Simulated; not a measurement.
# PbTiO3, PBE +U: a self-consistent calculation at fixed positions

Program: an electronic-structure code (development build), plane waves with its own PAW datasets. The cell is strained, with displaced atoms. It was generated, and needn't be a real material.

## Input

Lengths are in Å, energies in eV and positions fractional. Keys for the starting density, mixing and convergence are left out.

```yaml
crystal:
  lattice:
    - [3.930345, -0.033962, -0.017704]
    - [-0.033962, 3.91899, -0.069274]
    - [-0.017704, -0.069274, 3.832222]
  atoms:
    - { symbol: Pb, position: [0.964751, 0.984678, 0.007933] }
    - { symbol: Ti, position: [0.517531, 0.521132, 0.483744] }
    - { symbol: O, position: [0.020179, 0.494968, 0.497874] }
    - { symbol: O, position: [0.514403, 0.974321, 0.48599] }
    - { symbol: O, position: [0.504942, 0.516398, 0.013313] }
kpoints:
  mp_grid: { grid: [5, 5, 5], shift: [0.0, 0.0, 0.5] }
magnetization:
  spin_polarized: false
scf:
  occupations: { method: fermi_dirac }
hamiltonian:
  pseudopotentials: { kind: paw }
  xc: pbe
  hubbard: { projectors: atomic, sites: [{ species: Ti, l: d, u_eff: 2.02 }] }
basis:
  ecutwfc: 420
```

## Result

- Free energy: -16109.5258 eV per cell, -3221.9052 eV per atom (its zero depends on the PAW datasets)
- Energy extrapolated to zero smearing: -16109.5258 eV per cell
- Valence electrons: 44
- k-points at the start of the run: 63
- Spin: not polarised

Electrons near each atom are the smooth valence density's integral over a sphere (radii in Å: Pb 1.40, Ti 1.40, O 0.95). The spheres may overlap, only waves up to 11 Å⁻¹ are summed, and the values aren't ionic charges.

| Atom | Electrons |
|---|---|
| Pb 1 | 11.84 |
| Ti 2 | 12.42 |
| O 3 | 5.72 |
| O 4 | 5.76 |
| O 5 | 5.77 |

Eigenvalues of the Hubbard occupation matrices (for one spin):

- Ti 2 3d: 0.32 0.32 0.33 0.48 0.50

Long-wave Fourier components of the smooth valence density, as the integral over the cell of the density times exp(-iG·r), in electrons:

| h k l | d, Å | Re | Im |
|---|---|---|---|
| 1 0 0 | 3.930 | -4.53 | 2.94 |
| 0 1 0 | 3.917 | -4.38 | 3.23 |
| 0 0 1 | 3.830 | -4.32 | -2.26 |
| 1 -1 0 | 2.799 | 9.53 | 3.10 |
| 0 1 -1 | 2.789 | 9.10 | -0.79 |
| 1 0 -1 | 2.756 | 8.81 | -0.01 |
| 1 1 0 | 2.750 | 8.68 | -0.01 |
| 1 0 1 | 2.730 | 9.10 | 2.05 |
| 0 1 1 | 2.691 | 9.19 | 0.03 |
| 1 -1 1 | 2.280 | 10.4 | -1.49 |
| 1 1 -1 | 2.268 | 10.4 | 3.18 |
| 1 -1 -1 | 2.240 | 9.89 | 0.09 |
| 1 1 1 | 2.201 | 9.74 | 1.60 |
| 2 0 0 | 1.965 | 17.1 | -0.73 |

This state isn't known to be the ground state.
